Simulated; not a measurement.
# Na2Se, Hartree-Fock: a self-consistent calculation at fixed positions

Program: an electronic-structure code (development build), plane waves with its own PAW datasets. The cell is a known structure type with other elements put in, at an estimated volume. It was generated, and needn't be a real material.

## Input

Lengths are in Å, energies in eV and positions fractional. Keys for the starting density, mixing and convergence are left out.

```yaml
crystal:
  lattice:
    - [0.0, 3.558044, 3.558044]
    - [3.558044, 0.0, 3.558044]
    - [3.558044, 3.558044, 0.0]
  atoms:
    - { symbol: Na, position: [0.25, 0.25, 0.25] }
    - { symbol: Na, position: [0.75, 0.75, 0.75] }
    - { symbol: Se, position: [0.0, 0.0, 0.0] }
kpoints:
  mp_grid: { grid: [3, 3, 3], shift: [0, 0, 0] }
magnetization:
  spin_polarized: false
scf:
  occupations: { method: gaussian, width: 0.2107 }
hamiltonian:
  pseudopotentials: { kind: paw }
  xc: hf
basis:
  ecutwfc: 420
```

## Result

The hybrid ran on the mesh above. Its free energy and density were then corrected to a 5×5×5 mesh, by adding the change that a PBE run showed between the two meshes.

- Free energy: -8387.9381 eV per cell, -2795.9794 eV per atom (its zero depends on the PAW datasets)
- Valence electrons: 34
- k-points at the start of the run: 4
- Spin: not polarised

Electrons near each atom are the smooth valence density's integral over a sphere (radii in Å: Na 1.40, Se 1.40). The spheres may overlap, only waves up to 11 Å⁻¹ are summed, and the values aren't ionic charges.

| Atom | Electrons |
|---|---|
| Na 1 | 8.21 |
| Na 2 | 8.21 |
| Se 3 | 15.04 |

Long-wave Fourier components of the smooth valence density, as its integral over the cell times exp(-iG·r), in electrons:

| h k l | d, Å | Re | Im |
|---|---|---|---|
| 0 0 1 | 4.109 | 13.1 | 0.00 |
| 0 1 0 | 4.109 | 13.1 | 0.00 |
| 1 0 0 | 4.109 | 13.1 | 0.00 |
| 1 1 1 | 4.109 | 13.1 | 0.00 |
| 0 1 1 | 3.558 | -2.02 | 0.00 |
| 1 0 1 | 3.558 | -2.02 | 0.00 |
| 1 1 0 | 3.558 | -2.02 | 0.00 |
| 1 1 2 | 2.516 | 21.8 | 0.00 |
| 1 2 1 | 2.516 | 21.8 | 0.00 |
| 1 -1 0 | 2.516 | 21.8 | 0.00 |
| 2 1 1 | 2.516 | 21.8 | 0.00 |
| 0 1 -1 | 2.516 | 21.8 | 0.00 |
| 1 0 -1 | 2.516 | 21.8 | 0.00 |
| 0 1 2 | 2.146 | 8.17 | 0.00 |

This state isn't known to be the ground state.
